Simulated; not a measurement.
# Hg2Cd2, PBE: a self-consistent calculation at fixed positions

Program: an electronic-structure code (development build), plane waves with its own PAW datasets. The cell is a known structure type with other elements put in, at an estimated volume. It was generated, and needn't be a real material.

## Input

Lengths are in Å, energies in eV and positions fractional. Keys for the starting density, mixing and convergence are left out.

```yaml
crystal:
  lattice:
    - [3.116266, 0.0, 0.0]
    - [0.0, 3.116266, 0.0]
    - [0.0, 0.0, 9.608486]
  atoms:
    - { symbol: Hg, position: [0.0, 0.5, 0.608] }
    - { symbol: Hg, position: [0.5, 0.0, 0.392] }
    - { symbol: Cd, position: [0.0, 0.5, 0.13] }
    - { symbol: Cd, position: [0.5, 0.0, 0.87] }
kpoints:
  mp_grid: { grid: [6, 6, 2], shift: [0.0, 0.0, 0.0] }
magnetization:
  spin_polarized: false
scf:
  occupations: { method: fermi_dirac }
  lower_state_search: "off"
hamiltonian:
  pseudopotentials: { kind: paw }
  xc: pbe
basis:
  ecutwfc: 420
```

## Result

- Free energy: -44135.4373 eV per cell, -11033.8593 eV per atom (its zero depends on the PAW datasets)
- Energy extrapolated to zero smearing: -44135.4115 eV per cell
- Valence electrons: 80
- k-points at the start of the run: 20
- Spin: not polarised

Electrons near each atom are the smooth valence density's integral over a sphere (radii in Å: Hg 1.40, Cd 1.40). The spheres may overlap, only waves up to 11 Å⁻¹ are summed, and the values aren't ionic charges.

| Atom | Electrons |
|---|---|
| Hg 1 | 18.59 |
| Hg 2 | 18.59 |
| Cd 3 | 18.65 |
| Cd 4 | 18.65 |

Long-wave Fourier components of the smooth valence density, as its integral over the cell times exp(-iG·r), in electrons:

| h k l | d, Å | Re | Im |
|---|---|---|---|
| 0 0 1 | 9.608 | -3.40 | 0.00 |
| 0 0 2 | 4.804 | 4.83 | 0.00 |
| 0 0 3 | 3.203 | -9.78 | 0.00 |
| 0 1 1 | 2.964 | 0.00 | 3.89 |
| 0 1 -1 | 2.964 | 0.00 | -3.89 |
| 1 0 1 | 2.964 | 0.00 | -3.89 |
| 1 0 -1 | 2.964 | 0.00 | 3.89 |
| 0 1 2 | 2.614 | 0.00 | 45.7 |
| 0 1 -2 | 2.614 | 0.00 | -45.7 |
| 1 0 2 | 2.614 | 0.00 | -45.7 |
| 1 0 -2 | 2.614 | 0.00 | 45.7 |
| 0 0 4 | 2.402 | -40.5 | 0.00 |
| 0 1 3 | 2.233 | 0.00 | -2.93 |
| 0 1 -3 | 2.233 | 0.00 | 2.93 |

This state isn't known to be the ground state.
